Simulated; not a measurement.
# PtK2Br5Cl, a composed functional: a self-consistent calculation at fixed positions

Program: an electronic-structure code (development build), plane waves with its own PAW datasets. The cell is a crystal's, with a point defect. It was generated, and needn't be a real material.

## Input

Lengths are in Å, energies in eV and positions fractional. Keys for the starting density, mixing and convergence are left out.

```yaml
crystal:
  lattice:
    - [0.15165, 5.019067, 5.161421]
    - [5.16193, -0.057693, 5.370764]
    - [5.096088, 5.162568, 0.008148]
  atoms:
    - { symbol: Pt, position: [0.046743, 0.998785, 0.979482] }
    - { symbol: K, position: [0.254282, 0.240265, 0.259044] }
    - { symbol: K, position: [0.713569, 0.761252, 0.755421] }
    - { symbol: Br, position: [0.764319, 0.202261, 0.274526] }
    - { symbol: Br, position: [0.235535, 0.778965, 0.247219] }
    - { symbol: Cl, position: [0.246111, 0.791033, 0.738607] }
    - { symbol: Br, position: [0.757833, 0.237192, 0.746529] }
    - { symbol: Br, position: [0.23113, 0.260829, 0.747289] }
    - { symbol: Br, position: [0.767994, 0.740868, 0.246892] }
kpoints:
  mp_grid: { grid: [3, 3, 3], shift: [0.0, 0.0, 0.0] }
magnetization:
  spin_polarized: false
scf:
  occupations: { method: fermi_dirac, width: 0.1372 }
  lower_state_search: "off"
hamiltonian:
  pseudopotentials: { kind: paw }
  xc: { exchange: r2scan, correlation: pbe }
total_charge: -2
basis:
  ecutwfc: 500
```

## Result

- Free energy: -30666.1858 eV per cell, -3407.3540 eV per atom (its zero depends on the PAW datasets)
- Energy extrapolated to zero smearing: -30666.0759 eV per cell
- Valence electrons: 80
- k-points at the start of the run: 14
- Spin: not polarised

Electrons near each atom are the smooth valence density's integral over a sphere (radii in Å: Pt 1.40, K 1.40, Br 1.40, Cl 1.28). The spheres may overlap, only waves up to 11 Å⁻¹ are summed, and the values aren't ionic charges.

| Atom | Electrons |
|---|---|
| Pt 1 | 17.27 |
| K 2 | 7.81 |
| K 3 | 7.81 |
| Br 4 | 6.23 |
| Br 5 | 6.33 |
| Cl 6 | 6.39 |
| Br 7 | 6.20 |
| Br 8 | 6.34 |
| Br 9 | 6.20 |

Long-wave Fourier components of the smooth valence density, as its integral over the cell times exp(-iG·r), in electrons:

| h k l | d, Å | Re | Im |
|---|---|---|---|
| 0 1 0 | 6.061 | 20.6 | 0.40 |
| 1 1 1 | 5.978 | 17.6 | -2.08 |
| 0 0 1 | 5.962 | 14.0 | 2.32 |
| 1 0 0 | 5.745 | 15.6 | -4.86 |
| 1 1 0 | 5.255 | 11.2 | -6.10 |
| 1 0 1 | 5.116 | 11.7 | -4.16 |
| 0 1 1 | 5.049 | 11.2 | 2.82 |
| 0 1 -1 | 3.740 | 16.3 | -0.03 |
| 1 2 1 | 3.721 | 16.3 | -1.47 |
| 1 1 2 | 3.627 | 15.8 | 0.68 |
| 2 1 1 | 3.596 | 15.2 | -4.68 |
| 1 0 -1 | 3.566 | 14.4 | -3.34 |
| 1 -1 0 | 3.562 | 15.4 | -2.74 |
| 1 2 0 | 3.218 | 15.8 | -2.72 |

This state isn't known to be the ground state.
